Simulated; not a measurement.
# Li2PrTeO6, r2SCAN: a self-consistent calculation at fixed positions

Program: an electronic-structure code (development build), plane waves with its own PAW datasets. The cell is a known structure type with other elements put in, at an estimated volume. It was generated, and needn't be a real material.

## Input

Lengths are in Å, energies in eV and positions fractional. Keys for the starting density, mixing and convergence are left out.

```yaml
crystal:
  lattice:
    - [2.72253099, 4.71555932, 0.0]
    - [-2.72253099, 4.71555932, 0.0]
    - [-2.72253099, 1.57184972, 4.85955836]
  atoms:
    - { symbol: Li, position: [0.286, 0.428, 0.858] }
    - { symbol: Li, position: [0.765, 0.47, 0.295] }
    - { symbol: Pr, position: [0.0002, 0.9996, 0.0006] }
    - { symbol: Te, position: [0.4942, 0.0116, 0.4826] }
    - { symbol: O, position: [0.127, 0.162, 0.213] }
    - { symbol: O, position: [0.711, 0.914, 0.213] }
    - { symbol: O, position: [0.375, 0.498, 0.213] }
    - { symbol: O, position: [0.223, 0.16, 0.731] }
    - { symbol: O, position: [0.617, 0.492, 0.731] }
    - { symbol: O, position: [0.891, 0.886, 0.731] }
kpoints:
  mp_grid: { grid: [4, 5, 4], shift: [0.0, 0.5, 0.0] }
magnetization:
  spin_polarized: true
scf:
  occupations: { method: methfessel_paxton, width: 0.0399 }
hamiltonian:
  pseudopotentials: { kind: paw }
  xc: r2scan
basis:
  ecutwfc: 500
```

## Result

- Free energy: -17768.5626 eV per cell, -1776.8563 eV per atom (its zero depends on the PAW datasets)
- Energy extrapolated to zero smearing: -17768.5627 eV per cell
- Valence electrons: 71
- k-points at the start of the run: 42
- Spin: collinear
- Total spin moment of the cell: about 1.0 μB

Electrons near each atom are the smooth valence density's integral over a sphere (radii in Å: Li 1.40, Pr 1.40, Te 1.40, O 0.95). The spheres may overlap, only waves up to 11 Å⁻¹ are summed, and the values aren't ionic charges. The spin moments are the program's own, from other spheres that don't overlap.

| Atom | Electrons | Spin moment, μB |
|---|---|---|
| Li 1 | 3.07 | 0.00 |
| Li 2 | 2.87 | 0.00 |
| Pr 3 | 11.05 | 1.06 |
| Te 4 | 14.05 | 0.00 |
| O 5 | 5.72 | -0.03 |
| O 6 | 5.72 | -0.03 |
| O 7 | 5.72 | -0.03 |
| O 8 | 5.64 | -0.03 |
| O 9 | 5.64 | -0.03 |
| O 10 | 5.64 | -0.03 |

Long-wave Fourier components of the smooth valence density, as its integral over the cell times exp(-iG·r), in electrons:

| h k l | d, Å | Re | Im |
|---|---|---|---|
| 0 0 1 | 4.860 | -0.59 | -1.43 |
| 0 1 1 | 4.487 | -3.87 | -1.15 |
| 1 0 0 | 4.487 | -3.87 | -1.15 |
| 1 1 0 | 4.487 | -3.87 | 1.15 |
| 0 1 0 | 3.959 | 18.1 | -5.14 |
| 1 1 1 | 3.959 | 18.1 | 5.14 |
| 1 0 -1 | 3.959 | 18.1 | -5.14 |
| 0 1 2 | 2.884 | 13.0 | 0.45 |
| 1 0 1 | 2.884 | 13.0 | 0.45 |
| 1 1 -1 | 2.884 | 13.0 | -0.45 |
| 1 2 1 | 2.723 | 4.91 | -0.46 |
| 1 -1 -1 | 2.723 | 4.91 | -0.46 |
| 2 1 0 | 2.723 | 4.91 | 0.46 |
| 1 1 2 | 2.480 | -3.68 | -0.77 |

This state isn't known to be the ground state. An open f shell has many self-consistent states, and a run often ends in a higher one.
